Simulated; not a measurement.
# P2Ir2Ba, PBEsol: a self-consistent calculation at fixed positions

Program: an electronic-structure code (development build), plane waves with its own PAW datasets. The cell is strained, with displaced atoms. It was generated, and needn't be a real material.

## Input

Lengths are in Å, energies in eV and positions fractional. Keys for the starting density, mixing and convergence are left out.

```yaml
crystal:
  lattice:
    - [0.055898, 3.937197, -0.035131]
    - [3.908451, 0.055898, -0.03249]
    - [2.033932, 2.052512, -6.474742]
  atoms:
    - { symbol: P, position: [0.334994, 0.380488, 0.286848] }
    - { symbol: P, position: [0.689365, 0.697517, 0.677465] }
    - { symbol: Ir, position: [0.77044, 0.272283, 0.505686] }
    - { symbol: Ir, position: [0.272809, 0.730353, 0.492376] }
    - { symbol: Ba, position: [0.971571, 0.012468, 0.980955] }
kpoints:
  mp_grid: { grid: [5, 5, 3], shift: [0.5, 0.0, 0.0] }
magnetization:
  spin_polarized: false
scf:
  occupations: { method: fermi_dirac }
  lower_state_search: "off"
hamiltonian:
  pseudopotentials: { kind: paw }
  xc: pbesol
basis:
  ecutwfc: 420
```

## Result

- Free energy: -30944.5428 eV per cell, -6188.9086 eV per atom (its zero depends on the PAW datasets)
- Energy extrapolated to zero smearing: -30944.5004 eV per cell
- Valence electrons: 54
- k-points at the start of the run: 38
- Spin: not polarised

Electrons near each atom are the smooth valence density's integral over a sphere (radii in Å: P 1.39, Ir 1.40, Ba 1.40). The spheres may overlap, only waves up to 11 Å⁻¹ are summed, and the values aren't ionic charges.

| Atom | Electrons |
|---|---|
| P 1 | 5.11 |
| P 2 | 5.52 |
| Ir 3 | 16.50 |
| Ir 4 | 16.45 |
| Ba 5 | 7.39 |

Long-wave Fourier components of the smooth valence density, as its integral over the cell times exp(-iG·r), in electrons:

| h k l | d, Å | Re | Im |
|---|---|---|---|
| 0 0 1 | 6.439 | -25.1 | 0.44 |
| 1 0 1 | 3.782 | 0.12 | 1.44 |
| 0 1 1 | 3.755 | 5.78 | 0.61 |
| 1 0 0 | 3.746 | 2.26 | 1.09 |
| 0 1 0 | 3.722 | -1.15 | 0.34 |
| 0 0 2 | 3.220 | 21.6 | 0.43 |
| 1 0 2 | 2.926 | 7.37 | 1.55 |
| 0 1 2 | 2.913 | 2.05 | 0.43 |
| 1 0 -1 | 2.876 | 7.08 | -0.54 |
| 0 1 -1 | 2.867 | 7.55 | -1.68 |
| 1 1 1 | 2.813 | -12.4 | 2.53 |
| 1 -1 0 | 2.734 | -12.2 | 3.52 |
| 1 1 2 | 2.600 | 18.6 | -1.30 |
| 1 1 0 | 2.555 | 17.7 | -1.76 |

This state isn't known to be the ground state.
